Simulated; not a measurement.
# Al2Au2, PBE: a self-consistent calculation at fixed positions

Program: an electronic-structure code (development build), plane waves with its own PAW datasets. The cell is a known structure type with other elements put in, then strained and with its atoms displaced. It was generated, and needn't be a real material.

## Input

Lengths are in Å, energies in eV and positions fractional. Keys for the starting density, mixing and convergence are left out.

```yaml
crystal:
  lattice:
    - [2.853195, -0.00342, -0.004938]
    - [-1.42956, 2.611908, -0.006182]
    - [-1.442456, 0.841692, 9.345137]
  atoms:
    - { symbol: Al, position: [0.279816, 0.53738, 0.148747] }
    - { symbol: Al, position: [0.575697, 0.329507, 0.872162] }
    - { symbol: Au, position: [0.82591, 0.093296, 0.639383] }
    - { symbol: Au, position: [0.172601, 0.84912, 0.366616] }
kpoints:
  mp_grid: { grid: [7, 7, 2], shift: [0.0, 0.5, 0.0] }
magnetization:
  spin_polarized: false
scf:
  occupations: { method: fermi_dirac }
  lower_state_search: "off"
hamiltonian:
  pseudopotentials: { kind: paw }
  xc: pbe
basis:
  ecutwfc: 420
```

## Result

- Free energy: -27374.0548 eV per cell, -6843.5137 eV per atom (its zero depends on the PAW datasets)
- Energy extrapolated to zero smearing: -27374.0301 eV per cell
- Valence electrons: 44
- k-points at the start of the run: 50
- Spin: not polarised

Electrons near each atom are the smooth valence density's integral over a sphere (radii in Å: Al 1.40, Au 1.40). The spheres may overlap, only waves up to 11 Å⁻¹ are summed, and the values aren't ionic charges.

| Atom | Electrons |
|---|---|
| Al 1 | 2.14 |
| Al 2 | 2.03 |
| Au 3 | 17.87 |
| Au 4 | 17.94 |

Long-wave Fourier components of the smooth valence density, as its integral over the cell times exp(-iG·r), in electrons:

| h k l | d, Å | Re | Im |
|---|---|---|---|
| 0 0 1 | 9.345 | -20.3 | 0.23 |
| 0 0 2 | 4.673 | -4.90 | 0.22 |
| 0 0 3 | 3.115 | 19.4 | -0.94 |
| 0 1 0 | 2.600 | 14.1 | 2.51 |
| 0 1 1 | 2.563 | 1.09 | 0.18 |
| 1 -1 -1 | 2.496 | 17.2 | -2.78 |
| 1 0 0 | 2.490 | 8.86 | -0.02 |
| 1 -1 0 | 2.467 | -5.27 | 0.94 |
| 1 0 -1 | 2.465 | 7.08 | 0.17 |
| 0 1 -1 | 2.451 | -18.6 | -3.81 |
| 0 1 2 | 2.360 | -14.1 | -2.03 |
| 1 -1 -2 | 2.360 | -16.2 | 2.26 |
| 1 0 1 | 2.351 | -17.5 | 0.24 |
| 0 0 4 | 2.336 | -16.9 | 1.27 |

This state isn't known to be the ground state.
